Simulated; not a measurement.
# Hg6S4Cl4, PBE: a self-consistent calculation at fixed positions

Program: an electronic-structure code (development build), plane waves with its own PAW datasets. The cell is a known structure type with other elements put in, at an estimated volume, with no exact symmetry. It was generated, and needn't be a real material.

## Input

Lengths are in Å, energies in eV and positions fractional. Keys for the starting density, mixing and convergence are left out.

```yaml
crystal:
  lattice:
    - [-4.19964315, 4.40313577, 4.33324536]
    - [4.30318385, -4.38132101, 4.41497129]
    - [4.26604776, 4.44772561, -4.3114296]
  atoms:
    - { symbol: Hg, position: [0.259642, 0.56446, 0.311809] }
    - { symbol: Hg, position: [0.745485, 0.938394, 0.201583] }
    - { symbol: Hg, position: [0.320264, 0.245725, 0.559142] }
    - { symbol: Hg, position: [0.201765, 0.760675, 0.951719] }
    - { symbol: Hg, position: [0.564043, 0.313472, 0.259167] }
    - { symbol: Hg, position: [0.961865, 0.185166, 0.760495] }
    - { symbol: S, position: [0.530748, 0.529055, 0.535677] }
    - { symbol: S, position: [0.5102, 0.012271, 0.962699] }
    - { symbol: S, position: [0.959861, 0.496611, 0.999367] }
    - { symbol: S, position: [0.984545, 0.954258, 0.49742] }
    - { symbol: Cl, position: [0.027783, 0.028825, 0.031076] }
    - { symbol: Cl, position: [0.507389, 0.012505, 0.490552] }
    - { symbol: Cl, position: [0.471064, 0.495604, 0.997038] }
    - { symbol: Cl, position: [0.001636, 0.492341, 0.511215] }
kpoints:
  mp_grid: { grid: [3, 3, 3], shift: [0.0, 0.5, 0.0] }
magnetization:
  spin_polarized: false
scf:
  occupations: { method: fermi_dirac }
hamiltonian:
  pseudopotentials: { kind: paw }
  xc: pbe
basis:
  ecutwfc: 420
```

## Result

- Free energy: -90811.2298 eV per cell, -6486.5164 eV per atom (its zero depends on the PAW datasets)
- Energy extrapolated to zero smearing: -90811.2298 eV per cell
- Valence electrons: 172
- k-points at the start of the run: 14
- Spin: not polarised

Electrons near each atom are the smooth valence density's integral over a sphere (radii in Å: Hg 1.40, S 1.32, Cl 1.28). The spheres may overlap, only waves up to 11 Å⁻¹ are summed, and the values aren't ionic charges.

| Atom | Electrons |
|---|---|
| Hg 1 | 18.61 |
| Hg 2 | 18.63 |
| Hg 3 | 18.64 |
| Hg 4 | 18.60 |
| Hg 5 | 18.72 |
| Hg 6 | 18.75 |
| S 7 | 5.54 |
| S 8 | 5.37 |
| S 9 | 5.34 |
| S 10 | 5.53 |
| Cl 11 | 6.22 |
| Cl 12 | 6.22 |
| Cl 13 | 6.20 |
| Cl 14 | 6.20 |

Long-wave Fourier components of the smooth valence density, as its integral over the cell times exp(-iG·r), in electrons:

| h k l | d, Å | Re | Im |
|---|---|---|---|
| 1 0 0 | 6.236 | -2.94 | -20.6 |
| 0 1 -1 | 6.206 | -1.30 | 17.5 |
| 0 0 1 | 6.202 | -0.96 | -20.3 |
| 0 1 0 | 6.194 | 1.64 | -19.0 |
| 1 -1 0 | 6.109 | 2.34 | 17.4 |
| 1 0 -1 | 6.048 | 0.41 | -22.3 |
| 1 -1 1 | 4.425 | -18.0 | 4.40 |
| 1 1 -1 | 4.373 | -18.6 | -2.58 |
| 1 -1 -1 | 4.283 | -19.3 | 0.45 |
| 1 0 1 | 3.625 | 22.2 | 32.2 |
| 1 1 0 | 3.609 | 19.5 | 32.7 |
| 0 1 -2 | 3.584 | 14.1 | 32.3 |
| 0 2 -1 | 3.579 | -20.5 | 33.1 |
| 0 1 1 | 3.577 | 20.6 | 33.4 |

This state isn't known to be the ground state.
